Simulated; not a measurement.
# Sm3NIn, PBE: a self-consistent calculation at fixed positions

Program: an electronic-structure code (development build), plane waves with its own PAW datasets. The cell is disordered. It was generated, and needn't be a real material.

## Input

Lengths are in Å, energies in eV and positions fractional. Keys for the starting density, mixing and convergence are left out.

```yaml
crystal:
  lattice:
    - [4.275093, -0.111611, 0.62644]
    - [0.112127, 5.668561, 0.392256]
    - [0.487297, 1.410621, 5.405996]
  atoms:
    - { symbol: Sm, position: [0.147921, 0.138098, 0.061698] }
    - { symbol: Sm, position: [0.727339, 0.092575, 0.62186] }
    - { symbol: Sm, position: [0.281703, 0.550845, 0.337469] }
    - { symbol: "N", position: [0.748409, 0.728473, 0.448779] }
    - { symbol: In, position: [0.715253, 0.516859, 0.863559] }
kpoints:
  mp_grid: { grid: [4, 4, 4], shift: [0.5, 0.5, 0.0] }
magnetization:
  spin_polarized: false
scf:
  occupations: { method: fermi_dirac }
  lower_state_search: "off"
hamiltonian:
  pseudopotentials: { kind: paw }
  xc: pbe
basis:
  ecutwfc: 420
```

## Result

- Free energy: -30702.4327 eV per cell, -6140.4865 eV per atom (its zero depends on the PAW datasets)
- Energy extrapolated to zero smearing: -30701.4002 eV per cell
- Valence electrons: 66
- k-points at the start of the run: 32
- Spin: not polarised

Electrons near each atom are the smooth valence density's integral over a sphere (radii in Å: Sm 1.40, N 1.02, In 1.40). The spheres may overlap, only waves up to 11 Å⁻¹ are summed, and the values aren't ionic charges.

| Atom | Electrons |
|---|---|
| Sm 1 | 13.84 |
| Sm 2 | 13.81 |
| Sm 3 | 13.77 |
| N 4 | 4.63 |
| In 5 | 11.70 |

Long-wave Fourier components of the smooth valence density, as the integral over the cell of the density times exp(-iG·r), in electrons:

| h k l | d, Å | Re | Im |
|---|---|---|---|
| 0 1 0 | 5.372 | -4.51 | -7.20 |
| 0 0 1 | 5.173 | -1.27 | -0.16 |
| 0 1 1 | 4.539 | 4.59 | -2.77 |
| 1 0 0 | 4.206 | 0.78 | 4.63 |
| 1 0 1 | 3.707 | -17.6 | -10.8 |
| 1 -1 0 | 3.433 | 8.56 | 7.98 |
| 1 1 1 | 3.329 | 0.40 | -22.4 |
| 0 1 -1 | 3.236 | -4.24 | -12.0 |
| 1 1 0 | 3.203 | 3.67 | -1.16 |
| 1 0 -1 | 2.948 | 25.2 | -3.87 |
| 1 -1 -1 | 2.888 | 2.95 | -7.97 |
| 1 -1 1 | 2.833 | 17.8 | -18.7 |
| 0 2 1 | 2.784 | -0.64 | 3.64 |
| 0 1 2 | 2.700 | -5.36 | -26.6 |

This state isn't known to be the ground state. Spin polarisation was switched off, and a magnetic state may lie much lower.
